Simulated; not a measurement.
# ErB2Co3, PBE +U: a self-consistent calculation at fixed positions

Program: an electronic-structure code (development build), plane waves with its own PAW datasets. The cell is strained, with displaced atoms. It was generated, and needn't be a real material.

## Input

Lengths are in Å, energies in eV and positions fractional. Keys for the starting density, mixing and convergence are left out.

```yaml
crystal:
  lattice:
    - [2.412083, 4.209231, 0.011147]
    - [-2.438299, 4.224367, 0.010375]
    - [0.000466, 0.007506, 2.946854]
  atoms:
    - { symbol: Er, position: [0.014199, 0.966681, 0.996465] }
    - { symbol: B, position: [0.344136, 0.32725, 0.101623] }
    - { symbol: B, position: [0.67175, 0.659702, 0.927797] }
    - { symbol: Co, position: [0.466255, 0.515758, 0.491631] }
    - { symbol: Co, position: [0.529112, 0.97589, 0.469896] }
    - { symbol: Co, position: [0.996049, 0.468373, 0.450514] }
kpoints:
  mp_grid: { grid: [4, 4, 6], shift: [0.0, 0.5, 0.0] }
magnetization:
  spin_polarized: true
scf:
  occupations: { method: fermi_dirac }
hamiltonian:
  pseudopotentials: { kind: paw }
  xc: pbe
  hubbard:
    projectors: all-electron-ortho-atomic
    sites:
      - { species: Co, l: d, u_eff: 5.37 }
      - { species: Er, l: f, u_eff: 5.43 }
basis:
  ecutwfc: 420
```

## Result

- Free energy: -27765.9792 eV per cell, -4627.6632 eV per atom (its zero depends on the PAW datasets)
- Energy extrapolated to zero smearing: -27765.9467 eV per cell
- Valence electrons: 79
- k-points at the start of the run: 48
- Spin: collinear
- Total spin moment of the cell: about 2.2 μB

Electrons near each atom are the smooth valence density's integral over a sphere (radii in Å: Er 1.40, B 1.15, Co 1.39). The spheres may overlap, only waves up to 11 Å⁻¹ are summed, and the values aren't ionic charges. The spin moments are the program's own, from other spheres that don't overlap.

| Atom | Electrons | Spin moment, μB |
|---|---|---|
| Er 1 | 20.21 | 3.06 |
| B 2 | 3.73 | 0.03 |
| B 3 | 3.35 | 0.02 |
| Co 4 | 17.83 | -0.99 |
| Co 5 | 17.76 | -1.16 |
| Co 6 | 17.76 | 1.15 |

Long-wave Fourier components of the smooth valence density, as its integral over the cell times exp(-iG·r), in electrons:

| h k l | d, Å | Re | Im |
|---|---|---|---|
| 1 1 0 | 4.217 | 1.02 | 0.99 |
| 0 1 0 | 4.216 | 0.57 | 4.29 |
| 1 0 0 | 4.193 | 1.20 | -1.51 |
| 0 0 1 | 2.947 | -20.2 | -6.83 |
| 1 2 0 | 2.439 | 1.32 | 7.07 |
| 2 1 0 | 2.426 | 3.44 | -8.43 |
| 1 -1 0 | 2.425 | 2.49 | 5.25 |
| 1 1 1 | 2.421 | 21.8 | 7.31 |
| 0 1 1 | 2.418 | 20.5 | 4.09 |
| 1 0 1 | 2.414 | 21.8 | -1.22 |
| 0 1 -1 | 2.413 | 23.0 | -0.28 |
| 1 1 -1 | 2.410 | 21.2 | -3.08 |
| 1 0 -1 | 2.408 | 22.9 | -0.48 |
| 2 2 0 | 2.108 | 38.4 | 8.51 |

This state isn't known to be the ground state. An open f shell has many self-consistent states, and a run often ends in a higher one.
